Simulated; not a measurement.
# I3CsGe, PBEsol: a self-consistent calculation at fixed positions

Program: an electronic-structure code (development build), plane waves with its own PAW datasets. The cell is disordered. It was generated, and needn't be a real material.

## Input

Lengths are in Å, energies in eV and positions fractional. Keys for the starting density, mixing and convergence are left out.

```yaml
crystal:
  lattice:
    - [6.123021, -0.957428, -0.062735]
    - [-0.267172, 6.017451, 0.747912]
    - [0.696031, -0.529228, 6.442899]
  atoms:
    - { symbol: I, position: [0.198536, 0.520609, 0.162677] }
    - { symbol: I, position: [0.046402, 0.988555, 0.353684] }
    - { symbol: I, position: [0.150745, 0.045907, 0.842178] }
    - { symbol: Cs, position: [0.738431, 0.469186, 0.758219] }
    - { symbol: Ge, position: [0.521979, 0.893316, 0.404753] }
kpoints:
  mp_grid: { grid: [3, 3, 3], shift: [0.5, 0.5, 0.5] }
magnetization:
  spin_polarized: false
scf:
  occupations: { method: gaussian, width: 0.227 }
  lower_state_search: "off"
hamiltonian:
  pseudopotentials: { kind: paw }
  xc: pbesol
basis:
  ecutwfc: 420
```

## Result

- Free energy: -32136.5173 eV per cell, -6427.3035 eV per atom (its zero depends on the PAW datasets)
- Energy extrapolated to zero smearing: -32136.4541 eV per cell
- Valence electrons: 74
- k-points at the start of the run: 14
- Spin: not polarised

Electrons near each atom are the smooth valence density's integral over a sphere (radii in Å: I 1.40, Cs 1.40, Ge 1.40). The spheres may overlap, only waves up to 11 Å⁻¹ are summed, and the values aren't ionic charges.

| Atom | Electrons |
|---|---|
| I 1 | 15.04 |
| I 2 | 15.01 |
| I 3 | 15.04 |
| Cs 4 | 6.67 |
| Ge 5 | 12.30 |

Long-wave Fourier components of the smooth valence density, as its integral over the cell times exp(-iG·r), in electrons:

| h k l | d, Å | Re | Im |
|---|---|---|---|
| 0 0 1 | 6.452 | -3.03 | -12.4 |
| 1 0 0 | 6.033 | 14.7 | -22.0 |
| 0 1 0 | 5.939 | 17.4 | 5.23 |
| 1 -1 0 | 4.741 | 8.73 | 2.09 |
| 1 0 1 | 4.691 | -1.19 | -12.6 |
| 0 1 1 | 4.506 | -5.15 | -6.43 |
| 0 1 -1 | 4.245 | -25.2 | -8.75 |
| 1 0 -1 | 4.168 | 16.3 | -9.78 |
| 1 -1 1 | 3.906 | 22.8 | 4.83 |
| 1 1 0 | 3.858 | 5.34 | -11.8 |
| 1 -1 -1 | 3.741 | -18.8 | -9.62 |
| 1 1 1 | 3.492 | 19.1 | 7.83 |
| 0 0 2 | 3.226 | -11.8 | 20.3 |
| 1 1 -1 | 3.156 | -14.1 | 3.20 |

This state isn't known to be the ground state.
